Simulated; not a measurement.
# Ag2K2Te2, PBE: a self-consistent calculation at fixed positions

Program: an electronic-structure code (development build), plane waves with its own PAW datasets. The cell is a known structure type with other elements put in, at an estimated volume. It was generated, and needn't be a real material.

## Input

Lengths are in Å, energies in eV and positions fractional. Keys for the starting density, mixing and convergence are left out.

```yaml
crystal:
  lattice:
    - [2.266409, 3.925532, 0.0]
    - [-2.266409, 3.925532, 0.0]
    - [0.0, 0.0, 10.112452]
  atoms:
    - { symbol: Ag, position: [0.3333, 0.3334, 0.75] }
    - { symbol: Ag, position: [0.6666, 0.6667, 0.25] }
    - { symbol: K, position: [0.0, 0.0, 0.0] }
    - { symbol: K, position: [0.0, 0.0, 0.5] }
    - { symbol: Te, position: [0.3333, 0.3334, 0.25] }
    - { symbol: Te, position: [0.6666, 0.6667, 0.75] }
kpoints:
  mp_grid: { grid: [5, 5, 2], shift: [0.0, 0.0, 0.0] }
magnetization:
  spin_polarized: false
scf:
  occupations: { method: fermi_dirac }
  lower_state_search: "off"
hamiltonian:
  pseudopotentials: { kind: paw }
  xc: pbe
basis:
  ecutwfc: 420
```

## Result

- Free energy: -32220.0297 eV per cell, -5370.0049 eV per atom (its zero depends on the PAW datasets)
- Energy extrapolated to zero smearing: -32220.0275 eV per cell
- Valence electrons: 88
- k-points at the start of the run: 18
- Spin: not polarised

Electrons near each atom are the smooth valence density's integral over a sphere (radii in Å: Ag 1.40, K 1.40, Te 1.40). The spheres may overlap, only waves up to 11 Å⁻¹ are summed, and the values aren't ionic charges.

| Atom | Electrons |
|---|---|
| Ag 1 | 18.23 |
| Ag 2 | 18.23 |
| K 3 | 7.84 |
| K 4 | 7.84 |
| Te 5 | 14.29 |
| Te 6 | 14.29 |

Long-wave Fourier components of the smooth valence density, as the integral over the cell of the density times exp(-iG·r), in electrons:

| h k l | d, Å | Re | Im |
|---|---|---|---|
| 0 0 2 | 5.056 | -44.7 | 0.00 |
| 0 1 0 | 3.925 | -14.0 | 0.01 |
| 1 0 0 | 3.925 | -14.0 | -0.01 |
| 1 1 0 | 3.925 | -14.0 | 0.00 |
| 0 1 1 | 3.659 | 5.67 | 0.00 |
| 0 1 -1 | 3.659 | -5.67 | 0.00 |
| 1 0 1 | 3.659 | 5.67 | 0.00 |
| 1 0 -1 | 3.659 | -5.67 | 0.00 |
| 1 1 1 | 3.659 | -5.67 | 0.00 |
| 1 1 -1 | 3.659 | 5.67 | 0.00 |
| 0 1 2 | 3.101 | 33.0 | -0.01 |
| 0 1 -2 | 3.101 | 33.0 | -0.01 |
| 1 0 2 | 3.101 | 33.0 | 0.01 |
| 1 0 -2 | 3.101 | 33.0 | 0.01 |

This state isn't known to be the ground state.
